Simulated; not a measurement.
# S4Ru2Ag2, r2SCAN: a self-consistent calculation at fixed positions

Program: an electronic-structure code (development build), plane waves with its own PAW datasets. The cell is a known structure type with other elements put in, at an estimated volume. It was generated, and needn't be a real material.

## Input

Lengths are in Å, energies in eV and positions fractional. Keys for the starting density, mixing and convergence are left out.

```yaml
crystal:
  lattice:
    - [3.977775, 3.969355, 0.0]
    - [3.977775, -3.969355, 0.0]
    - [3.829541, 0.0, -4.82822]
  atoms:
    - { symbol: S, position: [0.998, 0.68, 0.773] }
    - { symbol: S, position: [0.68, 0.998, 0.273] }
    - { symbol: Ru, position: [0.6173, 0.3747, 0.989] }
    - { symbol: Ru, position: [0.3747, 0.6173, 0.489] }
    - { symbol: S, position: [0.511, 0.275, 0.713] }
    - { symbol: S, position: [0.275, 0.511, 0.213] }
    - { symbol: Ag, position: [0.0947, 0.9053, 0.0] }
    - { symbol: Ag, position: [0.9053, 0.0947, 0.5] }
kpoints:
  mp_grid: { grid: [4, 4, 4], shift: [0.5, 0.5, 0.5] }
magnetization:
  spin_polarized: false
scf:
  occupations: { method: fermi_dirac }
  lower_state_search: "off"
hamiltonian:
  pseudopotentials: { kind: paw }
  xc: r2scan
basis:
  ecutwfc: 500
```

## Result

- Free energy: -30613.5067 eV per cell, -3826.6883 eV per atom (its zero depends on the PAW datasets)
- Energy extrapolated to zero smearing: -30613.4371 eV per cell
- Valence electrons: 94
- k-points at the start of the run: 20
- Spin: not polarised

Electrons near each atom are the smooth valence density's integral over a sphere (radii in Å: S 1.32, Ru 1.40, Ag 1.40). The spheres may overlap, only waves up to 11 Å⁻¹ are summed, and the values aren't ionic charges.

| Atom | Electrons |
|---|---|
| S 1 | 5.73 |
| S 2 | 5.73 |
| Ru 3 | 15.55 |
| Ru 4 | 15.55 |
| S 5 | 5.65 |
| S 6 | 5.65 |
| Ag 7 | 18.18 |
| Ag 8 | 18.18 |

Long-wave Fourier components of the smooth valence density, as its integral over the cell times exp(-iG·r), in electrons:

| h k l | d, Å | Re | Im |
|---|---|---|---|
| 0 1 0 | 4.902 | 5.24 | -0.48 |
| 1 0 0 | 4.902 | 5.24 | -0.48 |
| 0 1 1 | 4.811 | 0.57 | -0.78 |
| 1 0 1 | 4.811 | -0.57 | 0.78 |
| 1 -1 0 | 3.969 | 9.67 | 0.00 |
| 1 1 0 | 3.116 | 44.6 | 11.4 |
| 1 -1 1 | 3.066 | 11.4 | -42.8 |
| 1 -1 -1 | 3.066 | -11.4 | -42.8 |
| 1 1 2 | 3.024 | 46.5 | -6.72 |
| 0 1 -1 | 2.819 | -1.78 | 3.26 |
| 1 0 -1 | 2.819 | 1.78 | -3.26 |
| 0 2 1 | 2.809 | -0.83 | 31.8 |
| 2 0 1 | 2.809 | 0.83 | -31.8 |
| 0 1 2 | 2.767 | 6.59 | -0.69 |

This state isn't known to be the ground state.
